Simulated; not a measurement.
# Cr4O6, r2SCAN: a self-consistent calculation at fixed positions

Program: an electronic-structure code (development build), plane waves with its own PAW datasets. The cell is strained, with displaced atoms. It was generated, and needn't be a real material.

## Input

Lengths are in Å, energies in eV and positions fractional. Keys for the starting density, mixing and convergence are left out.

```yaml
crystal:
  lattice:
    - [5.46518543, -0.02002339, 0.02313355]
    - [3.11829537, 4.4437792, 0.04376292]
    - [3.14636506, 1.64087874, 4.17755166]
  atoms:
    - { symbol: Cr, position: [0.04917999, 0.12322511, 0.11202328], spin: 3.0 }
    - { symbol: Cr, position: [0.39112539, 0.40294804, 0.42918042], spin: 3.0 }
    - { symbol: Cr, position: [0.90240859, 0.88915013, 0.8933986], spin: 3.0 }
    - { symbol: Cr, position: [0.60851409, 0.60871333, 0.57596079], spin: 3.0 }
    - { symbol: O, position: [0.69607413, 0.81643056, 0.23957588] }
    - { symbol: O, position: [0.23111256, 0.71772602, 0.78490836] }
    - { symbol: O, position: [0.79139016, 0.21668526, 0.72551743] }
    - { symbol: O, position: [0.2798506, 0.21622715, 0.76632681] }
    - { symbol: O, position: [0.7424022, 0.30591606, 0.20999196] }
    - { symbol: O, position: [0.20000662, 0.76862897, 0.2991272] }
kpoints:
  mp_grid: { grid: [4, 4, 4], shift: [0.5, 0.5, 0.0] }
magnetization:
  spin_polarized: true
scf:
  occupations: { method: gaussian, width: 0.1731 }
hamiltonian:
  pseudopotentials: { kind: paw }
  xc: r2scan
basis:
  ecutwfc: 500
```

## Result

- Free energy: -16916.4123 eV per cell, -1691.6412 eV per atom (its zero depends on the PAW datasets)
- Energy extrapolated to zero smearing: -16916.3755 eV per cell
- Valence electrons: 92
- k-points at the start of the run: 32
- Spin: collinear
- Total spin moment of the cell: about 1.2 μB

Electrons near each atom are the smooth valence density's integral over a sphere (radii in Å: Cr 1.40, O 0.95). The spheres may overlap, only waves up to 11 Å⁻¹ are summed, and the values aren't ionic charges. The spin moments are the program's own, from other spheres that don't overlap.

| Atom | Electrons | Spin moment, μB |
|---|---|---|
| Cr 1 | 19.09 | 0.35 |
| Cr 2 | 18.27 | -0.54 |
| Cr 3 | 19.69 | -0.05 |
| Cr 4 | 17.32 | 0.79 |
| O 5 | 6.58 | -0.01 |
| O 6 | 6.52 | -0.01 |
| O 7 | 6.56 | 0.00 |
| O 8 | 6.54 | 0.01 |
| O 9 | 6.90 | 0.00 |
| O 10 | 6.30 | 0.01 |

Long-wave Fourier components of the smooth valence density, as its integral over the cell times exp(-iG·r), in electrons:

| h k l | d, Å | Re | Im |
|---|---|---|---|
| 1 1 1 | 4.623 | -4.40 | -0.94 |
| 1 0 0 | 4.175 | 3.04 | 2.81 |
| 0 0 1 | 4.153 | -1.79 | 0.24 |
| 0 1 0 | 4.130 | 0.81 | 0.02 |
| 0 1 1 | 3.705 | 21.5 | -1.57 |
| 1 0 1 | 3.696 | 26.4 | 3.01 |
| 1 1 0 | 3.658 | 22.0 | 1.75 |
| 1 1 2 | 2.724 | -33.4 | -0.63 |
| 2 1 1 | 2.717 | -33.4 | -1.85 |
| 1 2 1 | 2.695 | -35.8 | 2.24 |
| 1 -1 0 | 2.521 | 24.4 | 3.83 |
| 1 0 -1 | 2.519 | 23.9 | 2.49 |
| 0 1 -1 | 2.497 | 24.8 | -1.69 |
| 2 1 2 | 2.348 | -1.29 | -4.45 |

This state isn't known to be the ground state.
